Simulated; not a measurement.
# Cl4F2, a composed functional: a self-consistent calculation at fixed positions

Program: an electronic-structure code (development build), plane waves with its own PAW datasets. The cell is a known structure type with other elements put in, then strained and with its atoms displaced. It was generated, and needn't be a real material.

## Input

Lengths are in Å, energies in eV and positions fractional. Keys for the starting density, mixing and convergence are left out.

```yaml
crystal:
  lattice:
    - [3.870887, -0.054371, 0.019028]
    - [-0.054371, 3.740899, -0.002902]
    - [0.033316, -0.005082, 6.791676]
  atoms:
    - { symbol: Cl, position: [0.260974, 0.24248, 0.197466] }
    - { symbol: Cl, position: [0.743226, 0.739714, 0.795635] }
    - { symbol: Cl, position: [0.278691, 0.238549, 0.640793] }
    - { symbol: Cl, position: [0.751877, 0.752909, 0.352979] }
    - { symbol: F, position: [0.73937, 0.236883, 0.005924] }
    - { symbol: F, position: [0.248886, 0.771172, 0.010967] }
kpoints:
  mp_grid: { grid: [3, 3, 2], shift: [0, 0, 0] }
magnetization:
  spin_polarized: false
scf:
  occupations: { method: fermi_dirac }
hamiltonian:
  pseudopotentials: { kind: paw }
  xc: { preset: r2scan0, exx: 0.368 }
basis:
  ecutwfc: 500
```

## Result

The hybrid ran on the mesh above. Its free energy and density were then corrected to a 5×5×3 mesh, by adding the change that an r2SCAN run showed between the two meshes.

- Free energy: -5936.7140 eV per cell, -989.4523 eV per atom (its zero depends on the PAW datasets)
- Valence electrons: 42
- k-points at the start of the run: 10
- Spin: not polarised

Electrons near each atom are the smooth valence density's integral over a sphere (radii in Å: Cl 1.28, F 0.96). The spheres may overlap, only waves up to 11 Å⁻¹ are summed, and the values aren't ionic charges.

| Atom | Electrons |
|---|---|
| Cl 1 | 5.68 |
| Cl 2 | 5.72 |
| Cl 3 | 5.90 |
| Cl 4 | 5.95 |
| F 5 | 6.59 |
| F 6 | 6.57 |

Long-wave Fourier components of the smooth valence density, as its integral over the cell times exp(-iG·r), in electrons:

| h k l | d, Å | Re | Im |
|---|---|---|---|
| 0 0 1 | 6.791 | 9.50 | -0.76 |
| 1 0 0 | 3.869 | -1.61 | 0.21 |
| 0 1 0 | 3.740 | 1.60 | 0.09 |
| 0 0 2 | 3.396 | 3.41 | -1.53 |
| 1 0 1 | 3.376 | -1.22 | -0.52 |
| 1 0 -1 | 3.348 | 1.13 | 0.42 |
| 0 1 -1 | 3.278 | 1.75 | 0.20 |
| 0 1 1 | 3.274 | 0.07 | -0.40 |
| 1 -1 0 | 2.728 | 1.11 | -1.76 |
| 1 1 0 | 2.651 | -1.13 | 0.27 |
| 1 0 2 | 2.565 | -8.11 | 0.12 |
| 1 0 -2 | 2.540 | 7.87 | -0.66 |
| 1 -1 1 | 2.539 | -11.1 | 0.24 |
| 1 -1 -1 | 2.525 | -11.5 | -0.65 |

This state isn't known to be the ground state.
